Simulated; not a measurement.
# Mo2Ru6, a composed functional: a self-consistent calculation at fixed positions

Program: an electronic-structure code (development build), plane waves with its own PAW datasets. The cell is a known structure type with other elements put in, then strained and with its atoms displaced. It was generated, and needn't be a real material.

## Input

Lengths are in Å, energies in eV and positions fractional. Keys for the starting density, mixing and convergence are left out.

```yaml
crystal:
  lattice:
    - [5.392371, -0.00059, 0.005691]
    - [-2.696697, 4.665699, -0.001814]
    - [0.004567, 0.000956, 4.332979]
  atoms:
    - { symbol: Mo, position: [0.309535, 0.63248, 0.265009] }
    - { symbol: Mo, position: [0.662366, 0.294479, 0.781887] }
    - { symbol: Ru, position: [0.816457, 0.668024, 0.264911] }
    - { symbol: Ru, position: [0.155725, 0.858468, 0.799179] }
    - { symbol: Ru, position: [0.325848, 0.185908, 0.237538] }
    - { symbol: Ru, position: [0.163642, 0.332747, 0.782587] }
    - { symbol: Ru, position: [0.855324, 0.170791, 0.251137] }
    - { symbol: Ru, position: [0.703541, 0.841812, 0.740803] }
kpoints:
  mp_grid: { grid: [4, 4, 4], shift: [0.0, 0.5, 0.5] }
magnetization:
  spin_polarized: false
scf:
  occupations: { method: gaussian, width: 0.0197 }
  lower_state_search: "off"
hamiltonian:
  pseudopotentials: { kind: paw }
  xc: { exchange: { rpw86: 0.75, b88: 0.25 }, correlation: lyp }
basis:
  ecutwfc: 420
```

## Result

- Free energy: -45445.9205 eV per cell, -5680.7401 eV per atom (its zero depends on the PAW datasets)
- Energy extrapolated to zero smearing: -45445.9198 eV per cell
- Valence electrons: 124
- k-points at the start of the run: 32
- Spin: not polarised

Electrons near each atom are the smooth valence density's integral over a sphere (radii in Å: Mo 1.40, Ru 1.40). The spheres may overlap, only waves up to 11 Å⁻¹ are summed, and the values aren't ionic charges.

| Atom | Electrons |
|---|---|
| Mo 1 | 13.07 |
| Mo 2 | 13.05 |
| Ru 3 | 15.60 |
| Ru 4 | 15.66 |
| Ru 5 | 15.78 |
| Ru 6 | 15.79 |
| Ru 7 | 15.75 |
| Ru 8 | 15.67 |

Long-wave Fourier components of the smooth valence density, as its integral over the cell times exp(-iG·r), in electrons:

| h k l | d, Å | Re | Im |
|---|---|---|---|
| 1 -1 0 | 4.669 | 9.45 | 2.03 |
| 1 0 0 | 4.668 | 7.74 | 0.26 |
| 0 1 0 | 4.665 | 3.31 | -4.73 |
| 0 0 1 | 4.333 | 6.42 | -0.94 |
| 1 0 1 | 3.179 | 2.28 | -3.77 |
| 1 -1 1 | 3.179 | -1.66 | -5.14 |
| 0 1 1 | 3.176 | -1.70 | 2.65 |
| 0 1 -1 | 3.174 | 4.54 | -9.74 |
| 1 -1 -1 | 3.174 | -0.49 | -1.71 |
| 1 0 -1 | 3.173 | 0.91 | -5.14 |
| 2 -1 0 | 2.696 | -2.50 | 2.72 |
| 1 -2 0 | 2.695 | -4.39 | -7.32 |
| 1 1 0 | 2.694 | -4.14 | 4.16 |
| 2 -2 0 | 2.335 | -23.5 | -0.89 |

This state isn't known to be the ground state.
